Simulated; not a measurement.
# Re2H2Ca2, a composed functional: a self-consistent calculation at fixed positions

Program: an electronic-structure code (development build), plane waves with its own PAW datasets. The cell is a known structure type with other elements put in, then strained and with its atoms displaced. It was generated, and needn't be a real material.

## Input

Lengths are in Å, energies in eV and positions fractional. Keys for the starting density, mixing and convergence are left out.

```yaml
crystal:
  lattice:
    - [3.516237, -0.007464, -0.027286]
    - [-0.007464, 3.525394, 0.010319]
    - [-0.048531, 0.018353, 6.323178]
  atoms:
    - { symbol: Re, position: [0.342149, 0.22858, 0.688674] }
    - { symbol: Re, position: [0.807956, 0.736052, 0.360122] }
    - { symbol: H, position: [0.746898, 0.318317, 0.005982] }
    - { symbol: H, position: [0.287941, 0.746322, 0.04868] }
    - { symbol: Ca, position: [0.163548, 0.289242, 0.196665] }
    - { symbol: Ca, position: [0.706869, 0.708978, 0.840813] }
kpoints:
  mp_grid: { grid: [5, 5, 3], shift: [0.0, 0.0, 0.0] }
magnetization:
  spin_polarized: false
scf:
  occupations: { method: tetrahedron }
  lower_state_search: "off"
hamiltonian:
  pseudopotentials: { kind: paw }
  xc: { exchange: r2scan, correlation: pbesol }
basis:
  ecutwfc: 500
```

## Result

- Free energy: -25457.8201 eV per cell, -4242.9700 eV per atom (its zero depends on the PAW datasets)
- Valence electrons: 52
- k-points at the start of the run: 38
- Spin: not polarised

Electrons near each atom are the smooth valence density's integral over a sphere (radii in Å: Re 1.40, H 0.66, Ca 1.40). The spheres may overlap, only waves up to 11 Å⁻¹ are summed, and the values aren't ionic charges.

| Atom | Electrons |
|---|---|
| Re 1 | 13.54 |
| Re 2 | 13.54 |
| H 3 | 0.73 |
| H 4 | 0.69 |
| Ca 5 | 9.35 |
| Ca 6 | 9.42 |

Long-wave Fourier components of the smooth valence density, as its integral over the cell times exp(-iG·r), in electrons:

| h k l | d, Å | Re | Im |
|---|---|---|---|
| 0 0 1 | 6.322 | -3.90 | 0.85 |
| 0 1 0 | 3.525 | -3.18 | 0.09 |
| 1 0 0 | 3.516 | -0.44 | 1.67 |
| 0 0 2 | 3.161 | -13.5 | 3.68 |
| 1 0 -1 | 3.093 | -3.29 | 9.83 |
| 0 1 1 | 3.087 | 2.84 | 0.73 |
| 0 1 -1 | 3.071 | -5.93 | -2.76 |
| 1 0 1 | 3.053 | 2.79 | -11.5 |
| 1 -1 0 | 2.495 | 17.7 | -3.92 |
| 1 1 0 | 2.484 | -19.5 | 0.46 |
| 1 0 -2 | 2.369 | 16.3 | 1.93 |
| 0 1 2 | 2.360 | -15.8 | 3.27 |
| 0 1 -2 | 2.347 | 16.9 | 6.09 |
| 1 0 2 | 2.333 | -14.9 | 5.81 |

This state isn't known to be the ground state.
